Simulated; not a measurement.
# BeBiLi2P2, PBE: a self-consistent calculation at fixed positions

Program: an electronic-structure code (development build), plane waves with its own PAW datasets. The cell is a crystal's, with a point defect. It was generated, and needn't be a real material.

## Input

Lengths are in Å, energies in eV and positions fractional. Keys for the starting density, mixing and convergence are left out.

```yaml
crystal:
  lattice:
    - [3.906324, -0.005474, -0.011928]
    - [-0.005474, 3.980329, 0.001826]
    - [-0.019892, 0.003046, 6.541895]
  atoms:
    - { symbol: Be, position: [0.989295, 0.018486, 0.011179] }
    - { symbol: Bi, position: [0.53919, 0.499407, 0.004319] }
    - { symbol: Li, position: [0.482271, 0.986905, 0.660106] }
    - { symbol: Li, position: [0.986332, 0.533135, 0.343702] }
    - { symbol: P, position: [0.486635, 0.008188, 0.167523] }
    - { symbol: P, position: [0.977267, 0.504542, 0.79829] }
kpoints:
  mp_grid: { grid: [5, 5, 3], shift: [0.5, 0.5, 0.0] }
magnetization:
  spin_polarized: false
scf:
  occupations: { method: fermi_dirac, width: 0.1316 }
  lower_state_search: "off"
hamiltonian:
  pseudopotentials: { kind: paw }
  xc: pbe
basis:
  ecutwfc: 420
```

## Result

- Free energy: -14404.3931 eV per cell, -2400.7322 eV per atom (its zero depends on the PAW datasets)
- Energy extrapolated to zero smearing: -14404.3196 eV per cell
- Valence electrons: 33
- k-points at the start of the run: 38
- Spin: not polarised

Electrons near each atom are the smooth valence density's integral over a sphere (radii in Å: Be 1.31, Bi 1.40, Li 1.40, P 1.39). The spheres may overlap, only waves up to 11 Å⁻¹ are summed, and the values aren't ionic charges.

| Atom | Electrons |
|---|---|
| Be 1 | 2.18 |
| Bi 2 | 13.68 |
| Li 3 | 2.49 |
| Li 4 | 2.54 |
| P 5 | 5.21 |
| P 6 | 4.98 |

Long-wave Fourier components of the smooth valence density, as its integral over the cell times exp(-iG·r), in electrons:

| h k l | d, Å | Re | Im |
|---|---|---|---|
| 0 0 1 | 6.542 | 14.7 | -0.07 |
| 0 1 0 | 3.980 | -9.14 | 0.39 |
| 1 0 0 | 3.906 | -8.67 | 2.62 |
| 0 1 1 | 3.402 | -7.63 | -1.30 |
| 0 1 -1 | 3.399 | -7.67 | 0.38 |
| 1 0 -1 | 3.363 | -8.15 | 1.12 |
| 1 0 1 | 3.345 | -8.31 | 3.22 |
| 0 0 2 | 3.271 | 4.88 | -1.20 |
| 1 -1 0 | 2.792 | 1.03 | -2.75 |
| 1 1 0 | 2.784 | 0.99 | -2.13 |
| 1 -1 -1 | 2.572 | 7.82 | -1.08 |
| 1 1 -1 | 2.565 | 6.97 | -1.34 |
| 1 -1 1 | 2.563 | 7.08 | -1.72 |
| 1 1 1 | 2.558 | 7.96 | -1.82 |

This state isn't known to be the ground state.
